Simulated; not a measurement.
# Ta2Mo4, a composed functional: a self-consistent calculation at fixed positions

Program: an electronic-structure code (development build), plane waves with its own PAW datasets. The cell is a known structure type with other elements put in, then strained and with its atoms displaced. It was generated, and needn't be a real material.

## Input

Lengths are in Å, energies in eV and positions fractional. Keys for the starting density, mixing and convergence are left out.

```yaml
crystal:
  lattice:
    - [-0.010505, 4.90574, 0.084299]
    - [4.360323, -2.462093, -0.022607]
    - [-0.022065, -0.083577, -4.713247]
  atoms:
    - { symbol: Ta, position: [0.215927, 0.98628, 0.7433] }
    - { symbol: Ta, position: [0.780322, 0.987196, 0.253939] }
    - { symbol: Mo, position: [0.906064, 0.325244, 0.76099] }
    - { symbol: Mo, position: [0.135495, 0.677113, 0.262475] }
    - { symbol: Mo, position: [0.442055, 0.319244, 0.25909] }
    - { symbol: Mo, position: [0.547721, 0.662349, 0.760216] }
kpoints:
  mp_grid: { grid: [4, 4, 4], shift: [0.5, 0.5, 0.5] }
magnetization:
  spin_polarized: false
scf:
  occupations: { method: fermi_dirac }
  lower_state_search: "off"
hamiltonian:
  pseudopotentials: { kind: paw }
  xc: { exchange: rpbe, correlation: pbe }
basis:
  ecutwfc: 420
```

## Result

- Free energy: -39740.5500 eV per cell, -6623.4250 eV per atom (its zero depends on the PAW datasets)
- Energy extrapolated to zero smearing: -39740.4741 eV per cell
- Valence electrons: 82
- k-points at the start of the run: 32
- Spin: not polarised

Electrons near each atom are the smooth valence density's integral over a sphere (radii in Å: Ta 1.40, Mo 1.40). The spheres may overlap, only waves up to 11 Å⁻¹ are summed, and the values aren't ionic charges.

| Atom | Electrons |
|---|---|
| Ta 1 | 11.40 |
| Ta 2 | 11.38 |
| Mo 3 | 12.77 |
| Mo 4 | 12.83 |
| Mo 5 | 12.77 |
| Mo 6 | 12.81 |

Long-wave Fourier components of the smooth valence density, as its integral over the cell times exp(-iG·r), in electrons:

| h k l | d, Å | Re | Im |
|---|---|---|---|
| 0 0 1 | 4.711 | -0.67 | 0.00 |
| 0 1 0 | 4.355 | -0.76 | 1.04 |
| 1 -1 0 | 4.281 | -0.24 | 1.71 |
| 1 0 0 | 4.265 | -0.47 | -2.61 |
| 1 0 -1 | 3.218 | 2.19 | -0.15 |
| 0 1 -1 | 3.213 | -0.72 | 0.72 |
| 1 -1 -1 | 3.210 | 3.63 | 1.21 |
| 0 1 1 | 3.183 | -0.34 | -1.21 |
| 1 -1 1 | 3.128 | -3.37 | 1.30 |
| 1 0 1 | 3.108 | -2.41 | 2.61 |
| 1 -2 0 | 2.503 | 6.06 | -0.66 |
| 1 1 0 | 2.493 | 7.11 | -0.07 |
| 2 -1 0 | 2.452 | -31.1 | 3.32 |
| 0 0 2 | 2.356 | -31.7 | 2.87 |

This state isn't known to be the ground state.
